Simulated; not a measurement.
# Pt4Bi8, r2SCAN: a self-consistent calculation at fixed positions

Program: an electronic-structure code (development build), plane waves with its own PAW datasets. The cell is strained, with displaced atoms. It was generated, and needn't be a real material.

## Input

Lengths are in Å, energies in eV and positions fractional. Keys for the starting density, mixing and convergence are left out.

```yaml
crystal:
  lattice:
    - [6.898611, -0.037872, 0.11947]
    - [-0.037872, 6.721235, 0.061099]
    - [0.11947, 0.061099, 6.504412]
  atoms:
    - { symbol: Pt, position: [0.946247, 0.939565, 0.004824] }
    - { symbol: Pt, position: [0.490801, 0.03356, 0.484425] }
    - { symbol: Pt, position: [0.485676, 0.466402, 0.006093] }
    - { symbol: Pt, position: [0.018577, 0.50343, 0.486526] }
    - { symbol: Bi, position: [0.441426, 0.37469, 0.342758] }
    - { symbol: Bi, position: [0.078068, 0.611538, 0.894786] }
    - { symbol: Bi, position: [0.922344, 0.101363, 0.66268] }
    - { symbol: Bi, position: [0.639636, 0.870328, 0.103986] }
    - { symbol: Bi, position: [0.636279, 0.624705, 0.578213] }
    - { symbol: Bi, position: [0.850428, 0.368169, 0.116819] }
    - { symbol: Bi, position: [0.139539, 0.928608, 0.369976] }
    - { symbol: Bi, position: [0.368261, 0.151186, 0.848524] }
kpoints:
  mp_grid: { grid: [3, 3, 3], shift: [0.5, 0.5, 0.5] }
magnetization:
  spin_polarized: false
scf:
  occupations: { method: fermi_dirac }
  lower_state_search: "off"
hamiltonian:
  pseudopotentials: { kind: paw }
  xc: r2scan
basis:
  ecutwfc: 500
```

## Result

- Free energy: -149430.5403 eV per cell, -12452.5450 eV per atom (its zero depends on the PAW datasets)
- Energy extrapolated to zero smearing: -149430.4734 eV per cell
- Valence electrons: 192
- k-points at the start of the run: 14
- Spin: not polarised

Electrons near each atom are the smooth valence density's integral over a sphere (radii in Å: Pt 1.40, Bi 1.40). The spheres may overlap, only waves up to 11 Å⁻¹ are summed, and the values aren't ionic charges.

| Atom | Electrons |
|---|---|
| Pt 1 | 17.63 |
| Pt 2 | 17.19 |
| Pt 3 | 17.40 |
| Pt 4 | 16.90 |
| Bi 5 | 13.36 |
| Bi 6 | 13.04 |
| Bi 7 | 13.04 |
| Bi 8 | 13.20 |
| Bi 9 | 12.91 |
| Bi 10 | 13.01 |
| Bi 11 | 12.97 |
| Bi 12 | 12.97 |

Long-wave Fourier components of the smooth valence density, as the integral over the cell of the density times exp(-iG·r), in electrons:

| h k l | d, Å | Re | Im |
|---|---|---|---|
| 1 0 0 | 6.895 | 0.24 | 7.11 |
| 0 1 0 | 6.720 | 0.34 | -4.81 |
| 0 0 1 | 6.500 | 3.45 | -5.14 |
| 1 -1 0 | 4.841 | 11.0 | -14.6 |
| 1 0 1 | 4.817 | 7.08 | 17.3 |
| 1 1 0 | 4.785 | -3.21 | 12.4 |
| 0 1 1 | 4.717 | -2.05 | 6.99 |
| 1 0 -1 | 4.647 | 1.02 | -0.06 |
| 0 1 -1 | 4.629 | -4.12 | -0.21 |
| 1 1 1 | 3.926 | 19.3 | 11.6 |
| 1 -1 1 | 3.904 | 18.2 | 6.68 |
| 1 -1 -1 | 3.861 | 25.2 | 2.57 |
| 1 1 -1 | 3.785 | 21.9 | 22.8 |
| 2 0 0 | 3.447 | 54.4 | 5.50 |

This state isn't known to be the ground state.
